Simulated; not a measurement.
# NaCl6YCs2, r2SCAN: a self-consistent calculation at fixed positions

Program: an electronic-structure code (development build), plane waves with its own PAW datasets. The cell is a known structure type with other elements put in, at an estimated volume. It was generated, and needn't be a real material.

## Input

Lengths are in Å, energies in eV and positions fractional. Keys for the starting density, mixing and convergence are left out.

```yaml
crystal:
  lattice:
    - [0.0, 5.504446, 5.504446]
    - [5.504446, 0.0, 5.504446]
    - [5.504446, 5.504446, 0.0]
  atoms:
    - { symbol: Na, position: [0.5, 0.5, 0.5] }
    - { symbol: Cl, position: [0.7554, 0.2446, 0.2446] }
    - { symbol: Cl, position: [0.2446, 0.7554, 0.2446] }
    - { symbol: Cl, position: [0.2446, 0.7554, 0.7554] }
    - { symbol: Cl, position: [0.7554, 0.2446, 0.7554] }
    - { symbol: Cl, position: [0.2446, 0.2446, 0.7554] }
    - { symbol: Cl, position: [0.7554, 0.7554, 0.2446] }
    - { symbol: "Y", position: [0.0, 0.0, 0.0] }
    - { symbol: Cs, position: [0.25, 0.25, 0.25] }
    - { symbol: Cs, position: [0.75, 0.75, 0.75] }
kpoints:
  mp_grid: { grid: [3, 3, 3], shift: [0.0, 0.0, 0.0] }
magnetization:
  spin_polarized: false
scf:
  occupations: { method: fermi_dirac, width: 0.0203 }
  lower_state_search: "off"
hamiltonian:
  pseudopotentials: { kind: paw }
  xc: r2scan
total_charge: 1
basis:
  ecutwfc: 500
```

## Result

- Free energy: -23246.8391 eV per cell, -2324.6839 eV per atom (its zero depends on the PAW datasets)
- Energy extrapolated to zero smearing: -23246.8297 eV per cell
- Valence electrons: 79
- k-points at the start of the run: 4
- Spin: not polarised

Electrons near each atom are the smooth valence density's integral over a sphere (radii in Å: Na 1.40, Cl 1.28, Y 1.40, Cs 1.40). The spheres may overlap, only waves up to 11 Å⁻¹ are summed, and the values aren't ionic charges.

| Atom | Electrons |
|---|---|
| Na 1 | 8.21 |
| Cl 2 | 6.16 |
| Cl 3 | 6.16 |
| Cl 4 | 6.16 |
| Cl 5 | 6.16 |
| Cl 6 | 6.16 |
| Cl 7 | 6.16 |
| Y 8 | 8.66 |
| Cs 9 | 6.65 |
| Cs 10 | 6.65 |

Long-wave Fourier components of the smooth valence density, as its integral over the cell times exp(-iG·r), in electrons:

| h k l | d, Å | Re | Im |
|---|---|---|---|
| 0 0 1 | 6.356 | 1.86 | 0.00 |
| 0 1 0 | 6.356 | 1.86 | 0.00 |
| 1 0 0 | 6.356 | 1.86 | 0.00 |
| 1 1 1 | 6.356 | 1.86 | 0.00 |
| 0 1 1 | 5.504 | 15.3 | 0.00 |
| 1 0 1 | 5.504 | 15.3 | 0.00 |
| 1 1 0 | 5.504 | 15.3 | 0.00 |
| 0 1 -1 | 3.892 | 13.5 | 0.00 |
| 1 0 -1 | 3.892 | 13.5 | 0.00 |
| 1 1 2 | 3.892 | 13.5 | 0.00 |
| 1 2 1 | 3.892 | 13.5 | 0.00 |
| 1 -1 0 | 3.892 | 13.5 | 0.00 |
| 2 1 1 | 3.892 | 13.5 | 0.00 |
| 0 1 2 | 3.319 | -1.45 | 0.00 |

This state isn't known to be the ground state.
